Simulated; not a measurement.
# Be2Li2P2O4Cl2Cd2Bi2, PBE: a self-consistent calculation at fixed positions

Program: an electronic-structure code (development build), plane waves with its own PAW datasets. The cell is a stack of two films. It was generated, and needn't be a real material.

## Input

Lengths are in Å, energies in eV and positions fractional. Keys for the starting density, mixing and convergence are left out.

```yaml
crystal:
  lattice:
    - [5.929699, 0.204451, -0.090314]
    - [-0.131156, -3.754106, -0.029892]
    - [-0.177458, 0.091558, 11.428242]
  atoms:
    - { symbol: Be, position: [0.811869, 0.581914, 0.219109] }
    - { symbol: Be, position: [0.791721, 0.114142, 0.068591] }
    - { symbol: Li, position: [0.450403, 0.610815, 0.068916] }
    - { symbol: Li, position: [0.119423, 0.102434, 0.200402] }
    - { symbol: P, position: [0.013277, 0.608938, 0.074006] }
    - { symbol: P, position: [0.578832, 0.099961, 0.209276] }
    - { symbol: O, position: [0.623976, 0.013821, 0.560131] }
    - { symbol: O, position: [0.519778, 0.471866, 0.736276] }
    - { symbol: O, position: [0.512575, 0.978093, 0.92248] }
    - { symbol: O, position: [0.594087, 0.470194, 0.379937] }
    - { symbol: Cl, position: [0.154219, 0.483085, 0.526247] }
    - { symbol: Cl, position: [0.98971, 0.001809, 0.7588] }
    - { symbol: Cd, position: [0.719275, 0.486444, 0.590349] }
    - { symbol: Cd, position: [0.354162, 0.970869, 0.699061] }
    - { symbol: Bi, position: [0.467923, 0.962379, 0.375423] }
    - { symbol: Bi, position: [0.642686, 0.495472, 0.916002] }
kpoints:
  mp_grid: { grid: [3, 5, 2], shift: [0.0, 0.5, 0.5] }
magnetization:
  spin_polarized: false
scf:
  occupations: { method: fermi_dirac, width: 0.0234 }
  lower_state_search: "off"
hamiltonian:
  pseudopotentials: { kind: paw }
  xc: pbe
basis:
  ecutwfc: 420
```

## Result

- Free energy: -47829.4796 eV per cell, -2989.3425 eV per atom (its zero depends on the PAW datasets)
- Energy extrapolated to zero smearing: -47829.4796 eV per cell
- Valence electrons: 128
- k-points at the start of the run: 15
- Spin: not polarised

Electrons near each atom are the smooth valence density's integral over a sphere (radii in Å: Be 1.31, Li 1.40, P 1.39, O 0.95, Cl 1.28, Cd 1.40, Bi 1.40). The spheres may overlap, only waves up to 11 Å⁻¹ are summed, and the values aren't ionic charges.

| Atom | Electrons |
|---|---|
| Be 1 | 1.97 |
| Be 2 | 2.23 |
| Li 3 | 3.32 |
| Li 4 | 2.86 |
| P 5 | 4.71 |
| P 6 | 5.35 |
| O 7 | 5.77 |
| O 8 | 5.72 |
| O 9 | 5.74 |
| O 10 | 5.79 |
| Cl 11 | 6.22 |
| Cl 12 | 6.28 |
| Cd 13 | 19.27 |
| Cd 14 | 18.92 |
| Bi 15 | 13.43 |
| Bi 16 | 13.18 |

Long-wave Fourier components of the smooth valence density, as its integral over the cell times exp(-iG·r), in electrons:

| h k l | d, Å | Re | Im |
|---|---|---|---|
| 0 0 1 | 11.423 | -20.8 | 27.4 |
| 1 0 0 | 5.917 | -43.6 | 15.8 |
| 0 0 2 | 5.712 | -0.59 | -9.70 |
| 1 0 -1 | 5.323 | 9.82 | 6.36 |
| 1 0 1 | 5.187 | 8.17 | -8.21 |
| 1 0 -2 | 4.176 | 1.46 | 31.6 |
| 1 0 2 | 4.046 | 1.83 | 4.78 |
| 0 0 3 | 3.808 | 16.3 | 5.80 |
| 0 1 0 | 3.747 | -0.18 | 1.49 |
| 0 1 -1 | 3.579 | 1.24 | 2.53 |
| 0 1 1 | 3.542 | -1.07 | 1.71 |
| 1 -1 0 | 3.270 | -12.1 | -27.3 |
| 1 0 -3 | 3.249 | 8.87 | -4.44 |
| 0 1 -2 | 3.159 | -20.8 | -3.47 |

This state isn't known to be the ground state.
